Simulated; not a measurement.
# SiPd3Tb, PBE +U: a self-consistent calculation at fixed positions

Program: an electronic-structure code (development build), plane waves with its own PAW datasets. The cell is a known structure type with other elements put in, then strained and with its atoms displaced. It was generated, and needn't be a real material.

## Input

Lengths are in Å, energies in eV and positions fractional. Keys for the starting density, mixing and convergence are left out.

```yaml
crystal:
  lattice:
    - [4.225434, 0.011455, -0.028872]
    - [0.011455, 4.318634, -0.036027]
    - [-0.028872, -0.036027, 4.303794]
  atoms:
    - { symbol: Si, position: [0.536329, 0.468128, 0.486942], spin: 0.0 }
    - { symbol: Pd, position: [0.004145, 0.487152, 0.546805], spin: 1.0 }
    - { symbol: Pd, position: [0.500914, 0.985018, 0.459386], spin: -1.0 }
    - { symbol: Pd, position: [0.506593, 0.568486, 0.026129], spin: 1.0 }
    - { symbol: Tb, position: [0.070118, 0.994087, 0.986613], spin: -6.0 }
kpoints:
  mp_grid: { grid: [4, 4, 4], shift: [0.0, 0.5, 0.5] }
magnetization:
  spin_polarized: true
scf:
  occupations: { method: fermi_dirac }
hamiltonian:
  pseudopotentials: { kind: paw }
  xc: pbe
  hubbard:
    projectors: all-electron-ortho-atomic
    sites: [{ species: Tb, l: f, u_eff: 3.44 }]
basis:
  ecutwfc: 420
```

## Result

- Free energy: -31498.0613 eV per cell, -6299.6123 eV per atom (its zero depends on the PAW datasets)
- Energy extrapolated to zero smearing: -31498.0193 eV per cell
- Valence electrons: 77
- k-points at the start of the run: 32
- Spin: collinear
- Total spin moment of the cell: about -6.2 μB

Electrons near each atom are the smooth valence density's integral over a sphere (radii in Å: Si 1.40, Pd 1.40, Tb 1.40). The spheres may overlap, only waves up to 11 Å⁻¹ are summed, and the values aren't ionic charges. The spin moments are the program's own, from other spheres that don't overlap.

| Atom | Electrons | Spin moment, μB |
|---|---|---|
| Si 1 | 5.87 | 0.00 |
| Pd 2 | 17.85 | -0.01 |
| Pd 3 | 17.87 | 0.00 |
| Pd 4 | 17.87 | 0.00 |
| Tb 5 | 16.84 | -5.97 |

Eigenvalues of the Hubbard occupation matrices (spin up; spin down):

- Tb 5 4f: 0.01 0.01 0.01 0.01 0.02 0.02 1.00; 1.00 1.00 1.00 1.00 1.00 1.00 1.00

Long-wave Fourier components of the smooth valence density, as its integral over the cell times exp(-iG·r), in electrons:

| h k l | d, Å | Re | Im |
|---|---|---|---|
| 0 1 0 | 4.318 | -0.92 | 6.31 |
| 0 0 1 | 4.303 | -1.42 | -0.82 |
| 1 0 0 | 4.225 | -3.51 | -5.29 |
| 0 1 -1 | 3.074 | 0.70 | 9.02 |
| 1 0 -1 | 3.035 | -0.55 | -13.9 |
| 1 1 0 | 3.028 | -1.21 | -11.6 |
| 0 1 1 | 3.023 | 3.28 | 1.86 |
| 1 -1 0 | 3.012 | -1.26 | 1.02 |
| 1 0 1 | 2.995 | 0.63 | 4.77 |
| 1 1 -1 | 2.502 | 36.4 | -5.71 |
| 1 -1 1 | 2.470 | 36.4 | -3.61 |
| 1 -1 -1 | 2.465 | 34.5 | -1.25 |
| 1 1 1 | 2.452 | 34.7 | -7.80 |
| 0 2 0 | 2.159 | 30.1 | -2.69 |

This state isn't known to be the ground state. An open f shell has many self-consistent states, and a run often ends in a higher one.
